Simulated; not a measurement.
# InNZnSc2, PBE: a self-consistent calculation at fixed positions

Program: an electronic-structure code (development build), plane waves with its own PAW datasets. The cell is a crystal's, with a point defect. It was generated, and needn't be a real material.

## Input

Lengths are in Å, energies in eV and positions fractional. Keys for the starting density, mixing and convergence are left out.

```yaml
crystal:
  lattice:
    - [4.343756, 0.033124, -0.014544]
    - [0.033124, 4.376375, 0.070422]
    - [-0.014544, 0.070422, 4.208335]
  atoms:
    - { symbol: In, position: [0.021356, 0.965598, 0.992667] }
    - { symbol: "N", position: [0.524338, 0.513952, 0.464762] }
    - { symbol: Zn, position: [0.531573, 0.51779, 0.984488] }
    - { symbol: Sc, position: [0.031435, 0.49068, 0.537182] }
    - { symbol: Sc, position: [0.492604, 0.041786, 0.526619] }
kpoints:
  mp_grid: { grid: [4, 4, 4], shift: [0.5, 0.5, 0.5] }
magnetization:
  spin_polarized: false
scf:
  occupations: { method: fermi_dirac }
  lower_state_search: "off"
hamiltonian:
  pseudopotentials: { kind: paw }
  xc: pbe
basis:
  ecutwfc: 420
```

## Result

- Free energy: -13575.3275 eV per cell, -2715.0655 eV per atom (its zero depends on the PAW datasets)
- Energy extrapolated to zero smearing: -13575.2933 eV per cell
- Valence electrons: 52
- k-points at the start of the run: 32
- Spin: not polarised

Electrons near each atom are the smooth valence density's integral over a sphere (radii in Å: In 1.40, N 1.02, Zn 1.40, Sc 1.40). The spheres may overlap, only waves up to 11 Å⁻¹ are summed, and the values aren't ionic charges.

| Atom | Electrons |
|---|---|
| In 1 | 11.71 |
| N 2 | 4.93 |
| Zn 3 | 11.50 |
| Sc 4 | 9.81 |
| Sc 5 | 9.82 |

Long-wave Fourier components of the smooth valence density, as its integral over the cell times exp(-iG·r), in electrons:

| h k l | d, Å | Re | Im |
|---|---|---|---|
| 0 1 0 | 4.374 | -4.69 | 0.97 |
| 1 0 0 | 4.343 | -4.26 | -0.71 |
| 0 0 1 | 4.207 | -0.34 | 3.72 |
| 1 1 0 | 3.106 | 6.57 | -0.51 |
| 0 1 1 | 3.083 | 2.93 | 4.19 |
| 1 -1 0 | 3.059 | 6.87 | -3.96 |
| 1 0 -1 | 3.033 | 2.51 | 0.95 |
| 1 0 1 | 3.011 | 3.16 | 2.31 |
| 0 1 -1 | 2.983 | 2.23 | 4.39 |
| 1 1 1 | 2.521 | 20.7 | -4.72 |
| 1 -1 -1 | 2.507 | 20.5 | -0.64 |
| 1 1 -1 | 2.477 | 21.0 | -1.24 |
| 1 -1 1 | 2.442 | 20.1 | -3.87 |
| 0 2 0 | 2.187 | 22.4 | -1.45 |

This state isn't known to be the ground state.
